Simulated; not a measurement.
# Li2PrBi2, PBE: a self-consistent calculation at fixed positions

Program: an electronic-structure code (development build), plane waves with its own PAW datasets. The cell is a crystal's, with a point defect. It was generated, and needn't be a real material.

## Input

Lengths are in Å, energies in eV and positions fractional. Keys for the starting density, mixing and convergence are left out.

```yaml
crystal:
  lattice:
    - [2.199015, 3.915182, 0.028742]
    - [-2.516711, 4.098604, 0.076126]
    - [-0.075476, 0.096439, 7.556213]
  atoms:
    - { symbol: Li, position: [0.643075, 0.675075, 0.370595] }
    - { symbol: Li, position: [0.015197, 0.020529, 0.511052] }
    - { symbol: Pr, position: [0.016305, 0.986886, 0.009569] }
    - { symbol: Bi, position: [0.311774, 0.352757, 0.26987] }
    - { symbol: Bi, position: [0.670822, 0.639473, 0.742466] }
kpoints:
  mp_grid: { grid: [5, 4, 3], shift: [0.5, 0.0, 0.0] }
magnetization:
  spin_polarized: false
scf:
  occupations: { method: methfessel_paxton, width: 0.0588 }
  lower_state_search: "off"
hamiltonian:
  pseudopotentials: { kind: paw }
  xc: pbe
basis:
  ecutwfc: 420
```

## Result

- Free energy: -32138.8622 eV per cell, -6427.7724 eV per atom (its zero depends on the PAW datasets)
- Energy extrapolated to zero smearing: -32138.8609 eV per cell
- Valence electrons: 49
- k-points at the start of the run: 31
- Spin: not polarised

Electrons near each atom are the smooth valence density's integral over a sphere (radii in Å: Li 1.40, Pr 1.40, Bi 1.40). The spheres may overlap, only waves up to 11 Å⁻¹ are summed, and the values aren't ionic charges.

| Atom | Electrons |
|---|---|
| Li 1 | 2.78 |
| Li 2 | 2.48 |
| Pr 3 | 10.33 |
| Bi 4 | 12.98 |
| Bi 5 | 12.89 |

Long-wave Fourier components of the smooth valence density, as its integral over the cell times exp(-iG·r), in electrons:

| h k l | d, Å | Re | Im |
|---|---|---|---|
| 0 0 1 | 7.553 | 4.24 | -2.29 |
| 0 1 0 | 4.200 | -4.05 | 1.98 |
| 1 1 0 | 3.997 | -0.19 | -3.28 |
| 1 0 0 | 3.923 | -0.39 | 0.16 |
| 0 0 2 | 3.777 | -10.2 | 2.42 |
| 0 1 1 | 3.718 | -6.95 | 0.22 |
| 0 1 -1 | 3.626 | 20.0 | 0.19 |
| 1 1 1 | 3.569 | 21.6 | 2.61 |
| 1 1 -1 | 3.497 | -8.94 | -0.63 |
| 1 0 -1 | 3.486 | 21.5 | -0.59 |
| 1 0 1 | 3.476 | -9.11 | -1.20 |
| 0 1 2 | 2.850 | 16.3 | -2.10 |
| 1 1 2 | 2.780 | 12.3 | -1.96 |
| 0 1 -2 | 2.768 | 15.0 | 2.46 |

This state isn't known to be the ground state.
